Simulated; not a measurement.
# Bi2Re2C8, PBE: a self-consistent calculation at fixed positions

Program: an electronic-structure code (development build), plane waves with its own PAW datasets. The cell is a known structure type with other elements put in, at an estimated volume. It was generated, and needn't be a real material.

## Input

Lengths are in Å, energies in eV and positions fractional. Keys for the starting density, mixing and convergence are left out.

```yaml
crystal:
  lattice:
    - [3.80363, 0.0, 0.0]
    - [1.901815, -7.299156, 0.0]
    - [0.0, 0.0, -5.46121]
  atoms:
    - { symbol: Bi, position: [0.3183, 0.3634, 0.75] }
    - { symbol: Bi, position: [0.6817, 0.6366, 0.25] }
    - { symbol: Re, position: [0.0819, 0.8362, 0.75] }
    - { symbol: Re, position: [0.9181, 0.1638, 0.25] }
    - { symbol: C, position: [0.0, 0.0, 0.0] }
    - { symbol: C, position: [0.0, 0.0, 0.5] }
    - { symbol: C, position: [0.6105, 0.779, 0.75] }
    - { symbol: C, position: [0.3895, 0.221, 0.25] }
    - { symbol: C, position: [0.1763, 0.6474, 0.513] }
    - { symbol: C, position: [0.8237, 0.3526, 0.013] }
    - { symbol: C, position: [0.8237, 0.3526, 0.487] }
    - { symbol: C, position: [0.1763, 0.6474, 0.987] }
kpoints:
  mp_grid: { grid: [5, 3, 4], shift: [0.0, 0.0, 0.0] }
magnetization:
  spin_polarized: false
scf:
  occupations: { method: methfessel_paxton, width: 0.0271 }
  lower_state_search: "off"
hamiltonian:
  pseudopotentials: { kind: paw }
  xc: pbe
basis:
  ecutwfc: 420
```

## Result

- Free energy: -48506.5066 eV per cell, -4042.2089 eV per atom (its zero depends on the PAW datasets)
- Energy extrapolated to zero smearing: -48506.5065 eV per cell
- Valence electrons: 92
- k-points at the start of the run: 24
- Spin: not polarised

Electrons near each atom are the smooth valence density's integral over a sphere (radii in Å: Bi 1.40, Re 1.40, C 1.06). The spheres may overlap, only waves up to 11 Å⁻¹ are summed, and the values aren't ionic charges.

| Atom | Electrons |
|---|---|
| Bi 1 | 12.92 |
| Bi 2 | 12.92 |
| Re 3 | 15.57 |
| Re 4 | 15.57 |
| C 5 | 4.14 |
| C 6 | 4.14 |
| C 7 | 3.79 |
| C 8 | 3.79 |
| C 9 | 3.77 |
| C 10 | 3.77 |
| C 11 | 3.77 |
| C 12 | 3.77 |

Long-wave Fourier components of the smooth valence density, as its integral over the cell times exp(-iG·r), in electrons:

| h k l | d, Å | Re | Im |
|---|---|---|---|
| 0 1 0 | 7.299 | -3.53 | 0.00 |
| 0 1 1 | 4.373 | -9.58 | 0.00 |
| 0 1 -1 | 4.373 | 9.58 | 0.00 |
| 1 0 0 | 3.681 | 15.7 | 0.00 |
| 1 1 0 | 3.681 | 15.7 | 0.00 |
| 0 2 0 | 3.650 | -14.4 | 0.00 |
| 1 0 1 | 3.052 | 20.4 | 0.00 |
| 1 0 -1 | 3.052 | -20.4 | 0.00 |
| 1 1 1 | 3.052 | -20.4 | 0.00 |
| 1 1 -1 | 3.052 | 20.4 | 0.00 |
| 0 2 1 | 3.034 | -31.5 | 0.00 |
| 0 2 -1 | 3.034 | 31.5 | 0.00 |
| 1 2 0 | 2.997 | 13.2 | 0.00 |
| 1 -1 0 | 2.997 | 13.2 | 0.00 |

This state isn't known to be the ground state.
